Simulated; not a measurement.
# Cd2Na4, a composed functional: a self-consistent calculation at fixed positions

Program: an electronic-structure code (development build), plane waves with its own PAW datasets. The cell is a known structure type with other elements put in, then strained and with its atoms displaced. It was generated, and needn't be a real material.

## Input

Lengths are in Å, energies in eV and positions fractional. Keys for the starting density, mixing and convergence are left out.

```yaml
crystal:
  lattice:
    - [4.821882, -0.008007, -0.007872]
    - [-2.417875, 4.110424, -0.129338]
    - [-0.012656, -0.247404, 7.675442]
  atoms:
    - { symbol: Cd, position: [0.957343, 0.97556, 0.306877] }
    - { symbol: Cd, position: [0.954304, 0.972839, 0.74421] }
    - { symbol: Na, position: [0.35061, 0.676736, 0.484108] }
    - { symbol: Na, position: [0.70043, 0.394829, 0.963517] }
    - { symbol: Na, position: [0.325965, 0.722061, 0.061181] }
    - { symbol: Na, position: [0.691676, 0.286624, 0.566559] }
kpoints:
  mp_grid: { grid: [3, 3, 1], shift: [0, 0, 0] }
magnetization:
  spin_polarized: false
scf:
  occupations: { method: fermi_dirac }
hamiltonian:
  pseudopotentials: { kind: paw }
  xc:
    exchange: hjs_pbesol
    correlation: pbesol
    exx: { coeff: 0.167, omega: 0.189 }
basis:
  ecutwfc: 420
```

## Result

The hybrid ran on the mesh above. Its free energy and density were then corrected to a 4×5×3 mesh, by adding the change that a PBEsol run showed between the two meshes.

- Free energy: -22309.8072 eV per cell, -3718.3012 eV per atom (its zero depends on the PAW datasets)
- Valence electrons: 76
- k-points at the start of the run: 5
- Spin: not polarised

Electrons near each atom are the smooth valence density's integral over a sphere (radii in Å: Cd 1.40, Na 1.40). The spheres may overlap, only waves up to 11 Å⁻¹ are summed, and the values aren't ionic charges.

| Atom | Electrons |
|---|---|
| Cd 1 | 18.70 |
| Cd 2 | 18.72 |
| Na 3 | 8.37 |
| Na 4 | 8.31 |
| Na 5 | 8.29 |
| Na 6 | 8.40 |

Long-wave Fourier components of the smooth valence density, as its integral over the cell times exp(-iG·r), in electrons:

| h k l | d, Å | Re | Im |
|---|---|---|---|
| 0 0 1 | 7.663 | -7.29 | 2.51 |
| 1 -1 0 | 4.163 | 13.9 | 3.68 |
| 1 0 0 | 4.150 | 18.1 | 10.2 |
| 0 1 0 | 4.100 | 19.4 | 7.32 |
| 0 0 2 | 3.832 | -3.53 | 3.25 |
| 0 1 -1 | 3.716 | -14.5 | 1.62 |
| 1 0 -1 | 3.705 | 3.47 | -2.15 |
| 1 -1 1 | 3.705 | 0.48 | -5.41 |
| 1 -1 -1 | 3.613 | -9.92 | -6.22 |
| 1 0 1 | 3.596 | -11.8 | -0.23 |
| 0 1 1 | 3.522 | -1.03 | 1.05 |
| 0 1 -2 | 2.894 | -31.1 | -7.80 |
| 1 0 -2 | 2.867 | -27.9 | -15.4 |
| 1 -1 2 | 2.862 | -34.0 | 11.4 |

This state isn't known to be the ground state.
